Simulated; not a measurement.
# B2Br6, PBE: a self-consistent calculation at fixed positions

Program: an electronic-structure code (development build), plane waves with its own PAW datasets. The cell is strained, with displaced atoms. It was generated, and needn't be a real material.

## Input

Lengths are in Å, energies in eV and positions fractional. Keys for the starting density, mixing and convergence are left out.

```yaml
crystal:
  lattice:
    - [6.557955, -0.011009, 0.005325]
    - [-3.288511, 5.678884, 0.012588]
    - [0.00567, 0.01875, 7.035174]
  atoms:
    - { symbol: B, position: [0.381316, 0.678807, 0.23307] }
    - { symbol: B, position: [0.646939, 0.268738, 0.77772] }
    - { symbol: Br, position: [0.037264, 0.362763, 0.254726] }
    - { symbol: Br, position: [0.704326, 0.066914, 0.765233] }
    - { symbol: Br, position: [0.647249, 0.733707, 0.275397] }
    - { symbol: Br, position: [0.91792, 0.629697, 0.73413] }
    - { symbol: Br, position: [0.298194, 0.93281, 0.247932] }
    - { symbol: Br, position: [0.37305, 0.285203, 0.712368] }
kpoints:
  mp_grid: { grid: [3, 3, 3], shift: [0.0, 0.5, 0.5] }
magnetization:
  spin_polarized: false
scf:
  occupations: { method: fermi_dirac }
  lower_state_search: "off"
hamiltonian:
  pseudopotentials: { kind: paw }
  xc: pbe
basis:
  ecutwfc: 420
```

## Result

- Free energy: -17010.9627 eV per cell, -2126.3703 eV per atom (its zero depends on the PAW datasets)
- Energy extrapolated to zero smearing: -17010.9627 eV per cell
- Valence electrons: 48
- k-points at the start of the run: 14
- Spin: not polarised

Electrons near each atom are the smooth valence density's integral over a sphere (radii in Å: B 1.15, Br 1.40). The spheres may overlap, only waves up to 11 Å⁻¹ are summed, and the values aren't ionic charges.

| Atom | Electrons |
|---|---|
| B 1 | 3.24 |
| B 2 | 3.54 |
| Br 3 | 6.04 |
| Br 4 | 6.56 |
| Br 5 | 6.46 |
| Br 6 | 6.08 |
| Br 7 | 6.14 |
| Br 8 | 6.20 |

Long-wave Fourier components of the smooth valence density, as its integral over the cell times exp(-iG·r), in electrons:

| h k l | d, Å | Re | Im |
|---|---|---|---|
| 0 0 1 | 7.035 | -1.75 | -0.13 |
| 1 -1 0 | 5.686 | -4.08 | -0.07 |
| 0 1 0 | 5.673 | -0.54 | -0.32 |
| 1 0 0 | 5.670 | -3.06 | 1.96 |
| 0 1 1 | 4.428 | 10.4 | -0.38 |
| 1 -1 -1 | 4.425 | -11.6 | 0.47 |
| 1 0 1 | 4.423 | -7.92 | -0.08 |
| 1 -1 1 | 4.420 | 7.69 | 1.09 |
| 1 0 -1 | 4.406 | 8.40 | 1.03 |
| 0 1 -1 | 4.405 | -8.19 | -0.01 |
| 0 0 2 | 3.518 | -24.1 | -0.21 |
| 1 -2 0 | 3.281 | -4.16 | -1.14 |
| 2 -1 0 | 3.279 | -6.99 | -0.42 |
| 1 1 0 | 3.272 | -6.75 | -0.37 |

This state isn't known to be the ground state.
